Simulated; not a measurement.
# W6C6, r2SCAN +U: a self-consistent calculation at fixed positions

Program: an electronic-structure code (development build), plane waves with its own PAW datasets. The cell is a slab in vacuum. It was generated, and needn't be a real material.

## Input

Lengths are in Å, energies in eV and positions fractional. Keys for the starting density, mixing and convergence are left out.

```yaml
crystal:
  lattice:
    - [2.821117, 0.0, 0.0]
    - [1.228963, 2.403804, 0.0]
    - [0.0, 0.0, 32.92077179]
  atoms:
    - { symbol: W, position: [0.008217, 0.9866, 0.25819565] }
    - { symbol: W, position: [0.225841, 0.928294, 0.34466611] }
    - { symbol: W, position: [0.163263, 0.058675, 0.43675322] }
    - { symbol: W, position: [0.388807, 0.949606, 0.52724172] }
    - { symbol: W, position: [0.261207, 0.130619, 0.60703614] }
    - { symbol: W, position: [0.461725, 0.977545, 0.70761325] }
    - { symbol: C, position: [0.513904, 0.183514, 0.30372525] }
    - { symbol: C, position: [0.49927, 0.327604, 0.38555395] }
    - { symbol: C, position: [0.56294, 0.235105, 0.47294879] }
    - { symbol: C, position: [0.637697, 0.332598, 0.56709586] }
    - { symbol: C, position: [0.738497, 0.285444, 0.65644298] }
    - { symbol: C, position: [0.822455, 0.322768, 0.74180435] }
kpoints:
  mp_grid: { grid: [7, 7, 1], shift: [0.0, 0.0, 0.0] }
magnetization:
  spin_polarized: false
scf:
  occupations: { method: fermi_dirac }
  lower_state_search: "off"
hamiltonian:
  pseudopotentials: { kind: paw }
  xc: r2scan
  hubbard:
    projectors: all-electron-ortho-atomic
    sites: [{ species: W, l: d, u_eff: 2.92 }]
efield:
  axis: 3
  dipole_correction: true
basis:
  ecutwfc: 500
```

## Result

- Free energy: -63860.7695 eV per cell, -5321.7308 eV per atom (its zero depends on the PAW datasets)
- Energy extrapolated to zero smearing: -63860.7166 eV per cell
- Valence electrons: 108
- k-points at the start of the run: 25
- Spin: not polarised

Electrons near each atom are the smooth valence density's integral over a sphere (radii in Å: W 1.40, C 1.06). The spheres may overlap, only waves up to 11 Å⁻¹ are summed, and the values aren't ionic charges.

| Atom | Electrons |
|---|---|
| W 1 | 12.78 |
| W 2 | 13.63 |
| W 3 | 13.45 |
| W 4 | 13.33 |
| W 5 | 13.35 |
| W 6 | 13.40 |
| C 7 | 4.39 |
| C 8 | 4.16 |
| C 9 | 4.41 |
| C 10 | 4.60 |
| C 11 | 3.87 |
| C 12 | 4.05 |

Eigenvalues of the Hubbard occupation matrices (for one spin):

- W 1 5d: 0.37 0.44 0.48 0.52 0.59
- W 2 5d: 0.41 0.47 0.49 0.51 0.52
- W 3 5d: 0.38 0.46 0.47 0.51 0.57
- W 4 5d: 0.35 0.46 0.51 0.54 0.54
- W 5 5d: 0.35 0.46 0.48 0.53 0.56
- W 6 5d: 0.39 0.42 0.45 0.55 0.56

Long-wave Fourier components of the smooth valence density, as its integral over the cell times exp(-iG·r), in electrons:

| h k l | d, Å | Re | Im |
|---|---|---|---|
| 0 0 1 | 32.921 | -63.9 | -4.48 |
| 0 0 2 | 16.460 | -6.59 | -0.28 |
| 0 0 3 | 10.974 | 19.0 | 4.74 |
| 0 0 4 | 8.230 | 8.26 | -1.80 |
| 0 0 5 | 6.584 | -10.5 | 0.86 |
| 0 0 6 | 5.487 | -10.6 | -4.47 |
| 0 0 7 | 4.703 | 12.6 | 0.15 |
| 0 0 8 | 4.115 | 2.77 | 10.8 |
| 0 0 9 | 3.658 | -3.56 | -7.52 |
| 0 0 10 | 3.292 | -9.05 | -13.7 |
| 0 0 11 | 2.993 | 10.5 | 27.7 |
| 0 0 12 | 2.743 | -0.86 | -18.2 |
| 0 0 13 | 2.532 | -1.60 | 2.08 |
| 1 0 0 | 2.512 | -7.22 | -16.1 |

This state isn't known to be the ground state.
